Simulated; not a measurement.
# GaRbO2, r2SCAN: a self-consistent calculation at fixed positions

Program: an electronic-structure code (development build), plane waves with its own PAW datasets. The cell is a known structure type with other elements put in, then strained and with its atoms displaced. It was generated, and needn't be a real material.

## Input

Lengths are in Å, energies in eV and positions fractional. Keys for the starting density, mixing and convergence are left out.

```yaml
crystal:
  lattice:
    - [1.752507, 3.001015, 0.115172]
    - [-1.694797, 2.967696, -0.043618]
    - [0.265636, -1.915456, 6.114952]
  atoms:
    - { symbol: Ga, position: [0.471146, 0.481696, 0.48737] }
    - { symbol: Rb, position: [0.039217, 0.974959, 0.970299] }
    - { symbol: O, position: [0.23649, 0.136332, 0.624937] }
    - { symbol: O, position: [0.823936, 0.813428, 0.353969] }
kpoints:
  mp_grid: { grid: [6, 6, 3], shift: [0.0, 0.0, 0.0] }
magnetization:
  spin_polarized: false
scf:
  occupations: { method: fermi_dirac }
  lower_state_search: "off"
hamiltonian:
  pseudopotentials: { kind: paw }
  xc: r2scan
basis:
  ecutwfc: 500
```

## Result

- Free energy: -8205.9585 eV per cell, -2051.4896 eV per atom (its zero depends on the PAW datasets)
- Energy extrapolated to zero smearing: -8205.9583 eV per cell
- Valence electrons: 34
- k-points at the start of the run: 56
- Spin: not polarised

Electrons near each atom are the smooth valence density's integral over a sphere (radii in Å: Ga 1.40, Rb 1.40, O 0.95). The spheres may overlap, only waves up to 11 Å⁻¹ are summed, and the values aren't ionic charges.

| Atom | Electrons |
|---|---|
| Ga 1 | 12.15 |
| Rb 2 | 7.52 |
| O 3 | 5.65 |
| O 4 | 5.64 |

Long-wave Fourier components of the smooth valence density, as the integral over the cell of the density times exp(-iG·r), in electrons:

| h k l | d, Å | Re | Im |
|---|---|---|---|
| 0 0 1 | 6.118 | -12.1 | -0.10 |
| 0 0 2 | 3.059 | 11.5 | 2.78 |
| 1 0 0 | 3.005 | -2.30 | -3.09 |
| 1 1 -1 | 2.934 | -5.72 | -2.88 |
| 0 1 0 | 2.887 | -0.13 | 0.36 |
| 0 1 -1 | 2.870 | 3.91 | -0.60 |
| 1 1 0 | 2.856 | 6.26 | 2.38 |
| 1 0 -1 | 2.778 | 4.41 | 1.30 |
| 1 0 1 | 2.624 | 16.0 | 1.36 |
| 1 1 -2 | 2.476 | 17.1 | -1.32 |
| 0 1 1 | 2.411 | 12.8 | 3.04 |
| 0 1 -2 | 2.382 | 0.63 | -0.11 |
| 1 1 1 | 2.341 | 2.78 | -2.37 |
| 1 0 -2 | 2.225 | 0.43 | -3.61 |

This state isn't known to be the ground state.
